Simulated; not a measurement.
# FeSnCu2S4, r2SCAN: a self-consistent calculation at fixed positions

Program: an electronic-structure code (development build), plane waves with its own PAW datasets. The cell is strained, with displaced atoms. It was generated, and needn't be a real material.

## Input

Lengths are in Å, energies in eV and positions fractional. Keys for the starting density, mixing and convergence are left out.

```yaml
crystal:
  lattice:
    - [-0.005194, 5.457495, -0.013075]
    - [5.474961, -0.005194, 0.057851]
    - [2.678066, 2.738992, -5.294121]
  atoms:
    - { symbol: Fe, position: [0.942309, 0.976828, 0.054734] }
    - { symbol: Sn, position: [0.504312, 0.482328, 0.002625] }
    - { symbol: Cu, position: [0.26132, 0.746446, 0.504137] }
    - { symbol: Cu, position: [0.719459, 0.215777, 0.513365] }
    - { symbol: S, position: [0.312915, 0.387605, 0.780592] }
    - { symbol: S, position: [0.618588, 0.151394, 0.294967] }
    - { symbol: S, position: [0.849461, 0.906067, 0.727294] }
    - { symbol: S, position: [0.0954, 0.564173, 0.324814] }
kpoints:
  mp_grid: { grid: [4, 4, 4], shift: [0.5, 0.5, 0.5] }
magnetization:
  spin_polarized: true
scf:
  occupations: { method: fermi_dirac, width: 0.1494 }
hamiltonian:
  pseudopotentials: { kind: paw }
  xc: r2scan
basis:
  ecutwfc: 500
```

## Result

- Free energy: -27412.0232 eV per cell, -3426.5029 eV per atom (its zero depends on the PAW datasets)
- Energy extrapolated to zero smearing: -27411.9894 eV per cell
- Valence electrons: 92
- k-points at the start of the run: 32
- Spin: collinear
- Total spin moment of the cell: about 4.0 μB

Electrons near each atom are the smooth valence density's integral over a sphere (radii in Å: Fe 1.40, Sn 1.40, Cu 1.40, S 1.32). The spheres may overlap, only waves up to 11 Å⁻¹ are summed, and the values aren't ionic charges. The spin moments are the program's own, from other spheres that don't overlap.

| Atom | Electrons | Spin moment, μB |
|---|---|---|
| Fe 1 | 15.08 | 3.31 |
| Sn 2 | 12.43 | 0.00 |
| Cu 3 | 18.73 | 0.06 |
| Cu 4 | 19.43 | 0.05 |
| S 5 | 5.53 | 0.04 |
| S 6 | 5.98 | 0.04 |
| S 7 | 5.55 | 0.03 |
| S 8 | 5.43 | 0.04 |

Long-wave Fourier components of the smooth valence density, as the integral over the cell of the density times exp(-iG·r), in electrons:

| h k l | d, Å | Re | Im |
|---|---|---|---|
| 0 0 1 | 5.316 | -13.1 | -2.48 |
| 0 1 0 | 4.909 | 4.78 | -1.07 |
| 1 0 1 | 4.864 | 5.98 | 0.50 |
| 1 0 0 | 4.846 | -1.19 | 4.83 |
| 0 1 1 | 4.825 | -1.21 | -3.07 |
| 1 -1 0 | 3.868 | -10.4 | 6.25 |
| 1 1 1 | 3.861 | -9.25 | -3.13 |
| 1 -1 1 | 3.155 | 49.3 | 4.37 |
| 1 1 0 | 3.141 | 45.0 | 22.3 |
| 1 1 2 | 3.107 | 46.4 | -9.93 |
| 1 -1 -1 | 3.101 | 51.8 | -5.07 |
| 0 1 -1 | 3.004 | -0.66 | 2.28 |
| 1 0 2 | 2.979 | 2.06 | -3.56 |
| 1 0 -1 | 2.966 | 3.67 | 6.94 |

This state isn't known to be the ground state.
